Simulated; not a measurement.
# Se4Tb2Rb2, PBE +U: a self-consistent calculation at fixed positions

Program: an electronic-structure code (development build), plane waves with its own PAW datasets. The cell is a known structure type with other elements put in, at an estimated volume. It was generated, and needn't be a real material.

## Input

Lengths are in Å, energies in eV and positions fractional. Keys for the starting density, mixing and convergence are left out.

```yaml
crystal:
  lattice:
    - [8.54039651, 0.0, 0.0]
    - [-2.13509962, 3.69810119, 0.0]
    - [-2.13509962, 1.23270073, 7.73608011]
  atoms:
    - { symbol: Se, position: [0.117105, 0.76579, 0.70263] }
    - { symbol: Se, position: [0.617105, 0.76579, 0.70263] }
    - { symbol: Se, position: [0.382895, 0.23421, 0.29737] }
    - { symbol: Se, position: [0.882895, 0.23421, 0.29737] }
    - { symbol: Tb, position: [0.25, 0.5, 0.5] }
    - { symbol: Tb, position: [0.75, 0.5, 0.5] }
    - { symbol: Rb, position: [0.0, 0.0, 0.0] }
    - { symbol: Rb, position: [0.5, 0.0, 0.0] }
  symmetry: { detect: false, time_reversal: true }
kpoints:
  mp_grid: { grid: [3, 5, 3], shift: [0.5, 0.5, 0.5] }
magnetization:
  spin_polarized: true
scf:
  occupations: { method: methfessel_paxton, width: 0.1727 }
  lower_state_search: "off"
hamiltonian:
  pseudopotentials: { kind: paw }
  xc: pbe
  hubbard:
    projectors: all-electron-ortho-atomic
    sites: [{ species: Tb, l: f, u_eff: 5.74 }]
basis:
  ecutwfc: 420
```

## Result

- Free energy: -48311.5877 eV per cell, -6038.9485 eV per atom (its zero depends on the PAW datasets)
- Energy extrapolated to zero smearing: -48311.5877 eV per cell
- Valence electrons: 120
- k-points at the start of the run: 23
- Spin: collinear
- Total spin moment of the cell: about 0.0 μB

Electrons near each atom are the smooth valence density's integral over a sphere (radii in Å: Se 1.40, Tb 1.40, Rb 1.40). The spheres may overlap, only waves up to 11 Å⁻¹ are summed, and the values aren't ionic charges. The spin moments are the program's own, from other spheres that don't overlap.

| Atom | Electrons | Spin moment, μB |
|---|---|---|
| Se 1 | 15.12 | 0.01 |
| Se 2 | 15.12 | -0.01 |
| Se 3 | 15.12 | 0.01 |
| Se 4 | 15.12 | -0.01 |
| Tb 5 | 16.56 | -6.01 |
| Tb 6 | 16.56 | 6.01 |
| Rb 7 | 7.45 | 0.00 |
| Rb 8 | 7.45 | 0.00 |

Long-wave Fourier components of the smooth valence density, as its integral over the cell times exp(-iG·r), in electrons:

| h k l | d, Å | Re | Im |
|---|---|---|---|
| 0 0 1 | 7.736 | -36.6 | 0.00 |
| 0 0 2 | 3.868 | -4.01 | 0.00 |
| 0 1 0 | 3.652 | -10.8 | 0.00 |
| 2 -1 -1 | 3.652 | -10.8 | 0.00 |
| 2 0 0 | 3.652 | -10.8 | 0.00 |
| 0 1 1 | 3.523 | -11.7 | 0.00 |
| 2 -1 0 | 3.523 | -11.7 | 0.00 |
| 2 0 -1 | 3.523 | -11.7 | 0.00 |
| 0 1 -1 | 3.119 | 73.8 | 0.00 |
| 2 -1 -2 | 3.119 | 73.8 | 0.00 |
| 2 0 1 | 3.119 | 73.8 | 0.00 |
| 0 1 2 | 2.892 | 5.99 | 0.00 |
| 2 -1 1 | 2.892 | 5.99 | 0.00 |
| 2 0 -2 | 2.892 | 5.99 | 0.00 |

This state isn't known to be the ground state. An open f shell has many self-consistent states, and a run often ends in a higher one.
